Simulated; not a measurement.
# O8Be2Ge2Ag4, r2SCAN: a self-consistent calculation at fixed positions

Program: an electronic-structure code (development build), plane waves with its own PAW datasets. The cell is a crystal's, with a point defect. It was generated, and needn't be a real material.

## Input

Lengths are in Å, energies in eV and positions fractional. Keys for the starting density, mixing and convergence are left out.

```yaml
crystal:
  lattice:
    - [6.993937, 0.064475, 0.009131]
    - [0.050754, 5.52534, 0.01579]
    - [0.030222, 0.015696, 5.422436]
  atoms:
    - { symbol: O, position: [0.27541, 0.771126, 0.333071] }
    - { symbol: O, position: [0.769878, 0.218837, 0.823148] }
    - { symbol: Be, position: [0.029385, 0.193551, 0.974321] }
    - { symbol: Be, position: [0.525477, 0.806158, 0.508391] }
    - { symbol: O, position: [0.726939, 0.651466, 0.429643] }
    - { symbol: O, position: [0.237246, 0.327983, 0.928902] }
    - { symbol: Ge, position: [0.545646, 0.0889, 0.402053] }
    - { symbol: O, position: [0.02999, 0.885335, 0.908939] }
    - { symbol: Ag, position: [0.754401, 0.689706, 0.999643] }
    - { symbol: Ag, position: [0.23946, 0.303874, 0.480938] }
    - { symbol: Ge, position: [0.268646, 0.670421, 0.988095] }
    - { symbol: O, position: [0.74906, 0.310037, 0.501791] }
    - { symbol: O, position: [0.936339, 0.143094, 0.332986] }
    - { symbol: O, position: [0.434736, 0.823515, 0.839826] }
    - { symbol: Ag, position: [0.499944, 0.188105, 0.019356] }
    - { symbol: Ag, position: [0.999697, 0.788909, 0.495781] }
kpoints:
  mp_grid: { grid: [3, 3, 4], shift: [0.0, 0.5, 0.0] }
magnetization:
  spin_polarized: false
scf:
  occupations: { method: methfessel_paxton, width: 0.1703 }
  lower_state_search: "off"
hamiltonian:
  pseudopotentials: { kind: paw }
  xc: r2scan
basis:
  ecutwfc: 500
```

## Result

- Free energy: -43739.6883 eV per cell, -2733.7305 eV per atom (its zero depends on the PAW datasets)
- Energy extrapolated to zero smearing: -43739.6922 eV per cell
- Valence electrons: 156
- k-points at the start of the run: 19
- Spin: not polarised

Electrons near each atom are the smooth valence density's integral over a sphere (radii in Å: O 0.95, Be 1.31, Ge 1.40, Ag 1.40). The spheres may overlap, only waves up to 11 Å⁻¹ are summed, and the values aren't ionic charges.

| Atom | Electrons |
|---|---|
| O 1 | 5.62 |
| O 2 | 5.45 |
| Be 3 | 2.54 |
| Be 4 | 3.44 |
| O 5 | 5.56 |
| O 6 | 5.74 |
| Ge 7 | 13.69 |
| O 8 | 5.63 |
| Ag 9 | 17.87 |
| Ag 10 | 17.95 |
| Ge 11 | 13.99 |
| O 12 | 5.36 |
| O 13 | 5.44 |
| O 14 | 5.82 |
| Ag 15 | 18.42 |
| Ag 16 | 18.16 |

Long-wave Fourier components of the smooth valence density, as its integral over the cell times exp(-iG·r), in electrons:

| h k l | d, Å | Re | Im |
|---|---|---|---|
| 1 0 0 | 6.993 | -7.09 | -4.35 |
| 0 1 0 | 5.525 | 8.36 | 3.79 |
| 0 0 1 | 5.422 | 1.04 | -7.25 |
| 1 1 0 | 4.374 | -13.8 | 29.3 |
| 1 0 1 | 4.299 | -20.2 | 8.18 |
| 1 -1 0 | 4.297 | 1.23 | -19.4 |
| 1 0 -1 | 4.271 | -20.5 | -0.07 |
| 0 1 1 | 3.881 | -9.62 | 7.48 |
| 0 1 -1 | 3.859 | -2.50 | 15.5 |
| 2 0 0 | 3.496 | -11.9 | 1.00 |
| 1 1 1 | 3.419 | 7.14 | 1.27 |
| 1 1 -1 | 3.390 | -0.43 | -8.93 |
| 1 -1 -1 | 3.368 | -0.39 | -0.92 |
| 1 -1 1 | 3.367 | -6.99 | 2.21 |

This state isn't known to be the ground state.
